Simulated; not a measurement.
# ZnY, PBE: a self-consistent calculation at fixed positions

Program: an electronic-structure code (development build), plane waves with its own PAW datasets. The cell is a known structure type with other elements put in, then strained and with its atoms displaced. It was generated, and needn't be a real material.

## Input

Lengths are in Å, energies in eV and positions fractional. Keys for the starting density, mixing and convergence are left out.

```yaml
crystal:
  lattice:
    - [3.515421, 0.001675, 0.008396]
    - [0.001675, 3.526584, 0.000265]
    - [0.008396, 0.000265, 3.538841]
  atoms:
    - { symbol: Zn, position: [0.99908, 0.992591, 0.002105] }
    - { symbol: "Y", position: [0.502429, 0.500318, 0.508237] }
kpoints:
  mp_grid: { grid: [5, 5, 5], shift: [0.0, 0.0, 0.0] }
magnetization:
  spin_polarized: false
scf:
  occupations: { method: fermi_dirac }
  lower_state_search: "off"
hamiltonian:
  pseudopotentials: { kind: paw }
  xc: pbe
basis:
  ecutwfc: 420
```

## Result

- Free energy: -7168.4298 eV per cell, -3584.2149 eV per atom (its zero depends on the PAW datasets)
- Energy extrapolated to zero smearing: -7168.3880 eV per cell
- Valence electrons: 23
- k-points at the start of the run: 63
- Spin: not polarised

Electrons near each atom are the smooth valence density's integral over a sphere (radii in Å: Zn 1.40, Y 1.40). The spheres may overlap, only waves up to 11 Å⁻¹ are summed, and the values aren't ionic charges.

| Atom | Electrons |
|---|---|
| Zn 1 | 11.31 |
| Y 2 | 8.93 |

Long-wave Fourier components of the smooth valence density, as its integral over the cell times exp(-iG·r), in electrons:

| h k l | d, Å | Re | Im |
|---|---|---|---|
| 0 0 1 | 3.539 | 3.01 | 0.20 |
| 0 1 0 | 3.527 | 3.00 | 0.44 |
| 1 0 0 | 3.515 | 3.01 | 0.15 |
| 1 0 1 | 2.500 | 11.6 | -0.33 |
| 0 1 1 | 2.498 | 11.6 | 0.03 |
| 0 1 -1 | 2.498 | 11.6 | 0.65 |
| 1 1 0 | 2.491 | 11.6 | 0.32 |
| 1 -1 0 | 2.489 | 11.6 | -0.36 |
| 1 0 -1 | 2.488 | 11.6 | 0.29 |
| 1 1 1 | 2.040 | 3.37 | 0.46 |
| 1 -1 1 | 2.039 | 3.37 | -0.15 |
| 1 1 -1 | 2.034 | 3.36 | 0.31 |
| 1 -1 -1 | 2.033 | 3.37 | -0.29 |
| 0 0 2 | 1.769 | 7.86 | -0.37 |

This state isn't known to be the ground state.
